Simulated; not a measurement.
# Sn3Lu3Au3, PBE: a self-consistent calculation at fixed positions

Program: an electronic-structure code (development build), plane waves with its own PAW datasets. The cell is a slab in vacuum. It was generated, and needn't be a real material.

## Input

Lengths are in Å, energies in eV and positions fractional. Keys for the starting density, mixing and convergence are left out.

```yaml
crystal:
  lattice:
    - [4.645154, 0.0, 0.0]
    - [2.275959, 4.077974, 0.0]
    - [0.0, 0.0, 26.66793579]
  atoms:
    - { symbol: Sn, position: [0.108606, 0.052708, 0.31873483] }
    - { symbol: Sn, position: [0.436462, 0.365869, 0.47283901] }
    - { symbol: Sn, position: [0.752153, 0.789151, 0.59523131] }
    - { symbol: Lu, position: [0.749897, 0.71573, 0.38849672] }
    - { symbol: Lu, position: [0.048547, 0.157894, 0.53596475] }
    - { symbol: Lu, position: [0.332726, 0.381705, 0.68126517] }
    - { symbol: Au, position: [0.361024, 0.510541, 0.34696238] }
    - { symbol: Au, position: [0.666953, 0.73066, 0.49288783] }
    - { symbol: Au, position: [0.034116, 0.077051, 0.63681271] }
kpoints:
  mp_grid: { grid: [5, 5, 1], shift: [0.5, 0.5, 0.0] }
magnetization:
  spin_polarized: false
scf:
  occupations: { method: fermi_dirac }
  lower_state_search: "off"
hamiltonian:
  pseudopotentials: { kind: paw }
  xc: pbe
efield:
  axis: 3
  dipole_correction: true
basis:
  ecutwfc: 420
```

## Result

- Free energy: -101718.7177 eV per cell, -11302.0797 eV per atom (its zero depends on the PAW datasets)
- Energy extrapolated to zero smearing: -101718.6495 eV per cell
- Valence electrons: 174
- k-points at the start of the run: 13
- Spin: not polarised

Electrons near each atom are the smooth valence density's integral over a sphere (radii in Å: Sn 1.40, Lu 1.40, Au 1.40). The spheres may overlap, only waves up to 11 Å⁻¹ are summed, and the values aren't ionic charges.

| Atom | Electrons |
|---|---|
| Sn 1 | 12.40 |
| Sn 2 | 12.46 |
| Sn 3 | 12.40 |
| Lu 4 | 22.89 |
| Lu 5 | 23.06 |
| Lu 6 | 22.70 |
| Au 7 | 18.10 |
| Au 8 | 18.21 |
| Au 9 | 18.04 |

Long-wave Fourier components of the smooth valence density, as its integral over the cell times exp(-iG·r), in electrons:

| h k l | d, Å | Re | Im |
|---|---|---|---|
| 0 0 1 | 26.668 | -127 | 2.93 |
| 0 0 2 | 13.334 | 28.5 | -2.27 |
| 0 0 3 | 8.889 | 35.1 | 0.58 |
| 0 0 4 | 6.667 | -25.0 | -3.65 |
| 0 0 5 | 5.334 | -23.4 | 12.2 |
| 0 0 6 | 4.445 | 51.1 | -19.2 |
| 0 1 0 | 4.078 | -5.99 | -3.06 |
| 1 0 0 | 4.056 | 5.54 | -5.06 |
| 0 1 1 | 4.031 | 26.0 | 4.85 |
| 0 1 -1 | 4.031 | -24.0 | -10.3 |
| 1 1 0 | 4.016 | -9.94 | -8.20 |
| 1 0 1 | 4.010 | 5.98 | 0.57 |
| 1 0 -1 | 4.010 | -16.5 | -16.6 |
| 1 1 1 | 3.972 | 4.41 | 14.1 |

This state isn't known to be the ground state.
